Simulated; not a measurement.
# Sb3La2, r2SCANh: a self-consistent calculation at fixed positions

Program: an electronic-structure code (development build), plane waves with its own PAW datasets. The cell is a crystal's, with a point defect. It was generated, and needn't be a real material.

## Input

Lengths are in Å, energies in eV and positions fractional. Keys for the starting density, mixing and convergence are left out.

```yaml
crystal:
  lattice:
    - [4.652596, -0.089492, -0.089581]
    - [-0.080689, 4.255989, 0.051174]
    - [-2.134666, 0.141937, 8.582467]
  atoms:
    - { symbol: Sb, position: [0.052076, 0.217368, 0.591644] }
    - { symbol: La, position: [0.349507, 0.252161, 0.283112] }
    - { symbol: La, position: [0.598461, 0.723797, 0.718118] }
    - { symbol: Sb, position: [0.794542, 0.219659, 0.02502] }
    - { symbol: Sb, position: [0.206164, 0.726417, 0.021503] }
kpoints:
  mp_grid: { grid: [3, 3, 1], shift: [0, 0, 0] }
magnetization:
  spin_polarized: false
scf:
  occupations: { method: fermi_dirac }
hamiltonian:
  pseudopotentials: { kind: paw }
  xc: r2scanh
basis:
  ecutwfc: 500
```

## Result

The hybrid ran on the mesh above. Its free energy and density were then corrected to a 4×4×2 mesh, by adding the change that an r2SCAN run showed between the two meshes.

- Free energy: -32030.9401 eV per cell, -6406.1880 eV per atom (its zero depends on the PAW datasets)
- Valence electrons: 67
- k-points at the start of the run: 5
- Spin: not polarised

Electrons near each atom are the smooth valence density's integral over a sphere (radii in Å: Sb 1.40, La 1.40). The spheres may overlap, only waves up to 11 Å⁻¹ are summed, and the values aren't ionic charges.

| Atom | Electrons |
|---|---|
| Sb 1 | 13.20 |
| La 2 | 8.21 |
| La 3 | 8.12 |
| Sb 4 | 13.23 |
| Sb 5 | 13.24 |

Long-wave Fourier components of the smooth valence density, as its integral over the cell times exp(-iG·r), in electrons:

| h k l | d, Å | Re | Im |
|---|---|---|---|
| 0 0 1 | 8.538 | 12.0 | 3.62 |
| 1 0 0 | 4.492 | 8.33 | -5.35 |
| 1 0 -1 | 4.483 | 5.41 | -0.17 |
| 0 0 2 | 4.269 | 14.6 | -16.9 |
| 0 1 0 | 4.253 | 1.69 | -11.3 |
| 0 1 1 | 3.842 | -6.70 | 9.27 |
| 0 1 -1 | 3.772 | 4.08 | 8.64 |
| 1 0 1 | 3.608 | -6.40 | 6.21 |
| 1 0 -2 | 3.595 | 15.8 | 9.61 |
| 1 -1 -1 | 3.154 | -13.4 | -8.33 |
| 1 -1 0 | 3.137 | -6.24 | 11.5 |
| 0 1 2 | 3.048 | -3.47 | -5.01 |
| 1 1 0 | 3.041 | 11.1 | -7.08 |
| 1 1 -1 | 3.021 | 7.86 | 12.1 |

This state isn't known to be the ground state.
